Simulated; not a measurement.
# Tb2Cu2Sb4, PBE: a self-consistent calculation at fixed positions

Program: an electronic-structure code (development build), plane waves with its own PAW datasets. The cell matches entry 1526718 of the Crystallography Open Database, at 0.999 times its volume per atom.

## Input

Lengths are in Å, energies in eV and positions fractional. Keys for the starting density, mixing and convergence are left out.

```yaml
crystal:
  lattice:
    - [4.25159606, 0.0, 0.0]
    - [0.0, 4.25159606, 0.0]
    - [0.0, 0.0, 9.87700003]
  atoms:
    - { symbol: Tb, position: [0.25, 0.25, 0.7448], spin: 6.0 }
    - { symbol: Tb, position: [0.75, 0.75, 0.2552], spin: -6.0 }
    - { symbol: Cu, position: [0.75, 0.25, 0.0], spin: 1.0 }
    - { symbol: Cu, position: [0.25, 0.75, 0.0], spin: -1.0 }
    - { symbol: Sb, position: [0.75, 0.25, 0.5] }
    - { symbol: Sb, position: [0.25, 0.75, 0.5] }
    - { symbol: Sb, position: [0.25, 0.25, 0.1645] }
    - { symbol: Sb, position: [0.75, 0.75, 0.8355] }
kpoints:
  mp_grid: { grid: [4, 4, 2], shift: [0.5, 0.5, 0.0] }
magnetization:
  spin_polarized: true
scf:
  occupations: { method: fermi_dirac, width: 0.0321 }
hamiltonian:
  pseudopotentials: { kind: paw }
  xc: pbe
basis:
  ecutwfc: 420
```

## Result

- Free energy: -59080.6904 eV per cell, -7385.0863 eV per atom (its zero depends on the PAW datasets)
- Energy extrapolated to zero smearing: -59080.6788 eV per cell
- Valence electrons: 136
- k-points at the start of the run: 8
- Spin: collinear
- Total spin moment of the cell: about 0.0 μB

Electrons near each atom are the smooth valence density's integral over a sphere (radii in Å: Tb 1.40, Cu 1.40, Sb 1.40). The spheres may overlap, only waves up to 11 Å⁻¹ are summed, and the values aren't ionic charges. The spin moments are the program's own, from other spheres that don't overlap.

| Atom | Electrons | Spin moment, μB |
|---|---|---|
| Tb 1 | 16.80 | 5.82 |
| Tb 2 | 16.80 | -5.82 |
| Cu 3 | 18.56 | 0.00 |
| Cu 4 | 18.56 | 0.00 |
| Sb 5 | 13.19 | 0.00 |
| Sb 6 | 13.19 | 0.00 |
| Sb 7 | 13.31 | 0.00 |
| Sb 8 | 13.31 | 0.00 |

Long-wave Fourier components of the smooth valence density, as its integral over the cell times exp(-iG·r), in electrons:

| h k l | d, Å | Re | Im |
|---|---|---|---|
| 0 0 1 | 9.877 | 22.0 | 0.00 |
| 0 0 2 | 4.939 | 16.1 | 0.00 |
| 0 1 1 | 3.905 | 8.91 | 0.00 |
| 0 1 -1 | 3.905 | -8.91 | 0.00 |
| 1 0 1 | 3.905 | 8.91 | 0.00 |
| 1 0 -1 | 3.905 | -8.91 | 0.00 |
| 0 0 3 | 3.292 | -5.37 | 0.00 |
| 0 1 2 | 3.222 | -18.2 | 0.00 |
| 0 1 -2 | 3.222 | 18.2 | 0.00 |
| 1 0 2 | 3.222 | -18.2 | 0.00 |
| 1 0 -2 | 3.222 | 18.2 | 0.00 |
| 1 1 0 | 3.006 | 6.20 | 0.00 |
| 1 -1 0 | 3.006 | -6.20 | 0.00 |
| 1 1 1 | 2.876 | 3.38 | 0.00 |

This state isn't known to be the ground state. An open f shell has many self-consistent states, and a run often ends in a higher one.
